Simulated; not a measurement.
# PbTiO3, PBE with spin-orbit coupling: a self-consistent calculation at fixed positions

Program: an electronic-structure code (development build), plane waves with its own PAW datasets. The cell matches entry 2107532 of the Crystallography Open Database, at 0.981 times its volume per atom.

## Input

Lengths are in Å, energies in eV and positions fractional. Keys for the starting density, mixing and convergence are left out.

```yaml
crystal:
  lattice:
    - [3.94232555, 0.0, 0.0]
    - [0.0, 3.94232555, 0.0]
    - [0.0, 0.0, 3.94232555]
  atoms:
    - { symbol: Pb, position: [0.0, 0.0, 0.0] }
    - { symbol: Ti, position: [0.5, 0.5, 0.5], spin: 1, spin_axis: [0.0, 0.0, 1.0] }
    - { symbol: O, position: [0.0, 0.5, 0.5] }
    - { symbol: O, position: [0.5, 0.0, 0.5] }
    - { symbol: O, position: [0.5, 0.5, 0.0] }
kpoints:
  mp_grid: { grid: [5, 5, 5], shift: [0.0, 0.0, 0.0] }
magnetization:
  noncollinear: true
  spin_orbit: true
scf:
  occupations: { method: cold, width: 0.0115 }
hamiltonian:
  pseudopotentials: { kind: paw_fr }
  xc: pbe
basis:
  ecutwfc: 420
```

## Result

- Free energy: -16150.7594 eV per cell, -3230.1519 eV per atom (its zero depends on the PAW datasets)
- Energy extrapolated to zero smearing: -16150.7594 eV per cell
- Valence electrons: 44
- k-points at the start of the run: 18
- Spin: spinor wavefunctions, with every site's spin moment under 0.01 μB

Electrons near each atom are the smooth valence density's integral over a sphere (radii in Å: Pb 1.40, Ti 1.40, O 0.95). The spheres may overlap, only waves up to 11 Å⁻¹ are summed, and the values aren't ionic charges.

| Atom | Electrons |
|---|---|
| Pb 1 | 11.80 |
| Ti 2 | 11.88 |
| O 3 | 5.69 |
| O 4 | 5.69 |
| O 5 | 5.69 |

Long-wave Fourier components of the smooth valence density, as its integral over the cell times exp(-iG·r), in electrons:

| h k l | d, Å | Re | Im |
|---|---|---|---|
| 0 0 1 | 3.942 | -4.35 | 0.00 |
| 0 1 0 | 3.942 | -4.35 | 0.00 |
| 1 0 0 | 3.942 | -4.35 | 0.00 |
| 0 1 1 | 2.788 | 9.34 | 0.00 |
| 0 1 -1 | 2.788 | 9.34 | 0.00 |
| 1 0 1 | 2.788 | 9.34 | 0.00 |
| 1 0 -1 | 2.788 | 9.34 | 0.00 |
| 1 1 0 | 2.788 | 9.34 | 0.00 |
| 1 -1 0 | 2.788 | 9.34 | 0.00 |
| 1 1 1 | 2.276 | 10.4 | 0.00 |
| 1 1 -1 | 2.276 | 10.4 | 0.00 |
| 1 -1 1 | 2.276 | 10.4 | 0.00 |
| 1 -1 -1 | 2.276 | 10.4 | 0.00 |
| 0 0 2 | 1.971 | 17.8 | 0.00 |

This state isn't known to be the ground state.
